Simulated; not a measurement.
# Pr2O2Pb2Cr2Cl4, r2SCAN: a self-consistent calculation at fixed positions

Program: an electronic-structure code (development build), plane waves with its own PAW datasets. The cell is a stack of two films. It was generated, and needn't be a real material.

## Input

Lengths are in Å, energies in eV and positions fractional. Keys for the starting density, mixing and convergence are left out.

```yaml
crystal:
  lattice:
    - [6.311014, -0.016979, -0.000506]
    - [-0.010014, 3.726212, -0.002149]
    - [-0.000828, -0.005967, 10.372622]
  atoms:
    - { symbol: Pr, position: [0.638064, 0.409098, 0.106076] }
    - { symbol: Pr, position: [0.254401, 0.880876, 0.345238] }
    - { symbol: O, position: [0.458906, 0.396109, 0.343816] }
    - { symbol: O, position: [0.449045, 0.930268, 0.110975] }
    - { symbol: Pb, position: [0.086051, 0.373208, 0.122716] }
    - { symbol: Pb, position: [0.823921, 0.876904, 0.345253] }
    - { symbol: Cr, position: [0.371539, 0.51941, 0.604422] }
    - { symbol: Cr, position: [0.883889, 0.032291, 0.86427] }
    - { symbol: Cl, position: [0.658278, 0.591783, 0.791211] }
    - { symbol: Cl, position: [0.089892, 0.518937, 0.93768] }
    - { symbol: Cl, position: [0.159205, 0.004616, 0.682336] }
    - { symbol: Cl, position: [0.61543, 0.02374, 0.536164] }
kpoints:
  mp_grid: { grid: [3, 5, 2], shift: [0.5, 0.5, 0.5] }
magnetization:
  spin_polarized: false
scf:
  occupations: { method: methfessel_paxton, width: 0.2722 }
  lower_state_search: standard
hamiltonian:
  pseudopotentials: { kind: paw }
  xc: r2scan
total_charge: 1
basis:
  ecutwfc: 500
```

## Result

- Free energy: -49983.3468 eV per cell, -4165.2789 eV per atom (its zero depends on the PAW datasets)
- Energy extrapolated to zero smearing: -49983.3445 eV per cell
- Valence electrons: 121
- k-points at the start of the run: 15
- Spin: not polarised

Electrons near each atom are the smooth valence density's integral over a sphere (radii in Å: Pr 1.40, O 0.95, Pb 1.40, Cr 1.40, Cl 1.28). The spheres may overlap, only waves up to 11 Å⁻¹ are summed, and the values aren't ionic charges.

| Atom | Electrons |
|---|---|
| Pr 1 | 10.55 |
| Pr 2 | 10.57 |
| O 3 | 5.63 |
| O 4 | 5.66 |
| Pb 5 | 12.64 |
| Pb 6 | 12.16 |
| Cr 7 | 12.97 |
| Cr 8 | 13.19 |
| Cl 9 | 6.25 |
| Cl 10 | 6.74 |
| Cl 11 | 6.24 |
| Cl 12 | 6.32 |

Long-wave Fourier components of the smooth valence density, as its integral over the cell times exp(-iG·r), in electrons:

| h k l | d, Å | Re | Im |
|---|---|---|---|
| 0 0 1 | 10.373 | 2.70 | -11.2 |
| 1 0 0 | 6.311 | -1.13 | -1.07 |
| 1 0 -1 | 5.392 | 19.3 | 6.48 |
| 1 0 1 | 5.391 | 15.0 | 13.2 |
| 0 0 2 | 5.186 | -4.31 | -1.19 |
| 1 0 -2 | 4.007 | 12.5 | -18.7 |
| 1 0 2 | 4.007 | -20.9 | 15.6 |
| 0 1 0 | 3.726 | 0.65 | 1.32 |
| 0 1 -1 | 3.508 | -4.92 | -10.8 |
| 0 1 1 | 3.506 | -5.54 | -10.6 |
| 0 0 3 | 3.458 | 3.42 | -3.55 |
| 1 -1 0 | 3.216 | 12.4 | 13.4 |
| 1 1 0 | 3.201 | 11.7 | 8.90 |
| 2 0 0 | 3.155 | -0.48 | 4.57 |

This state isn't known to be the ground state.
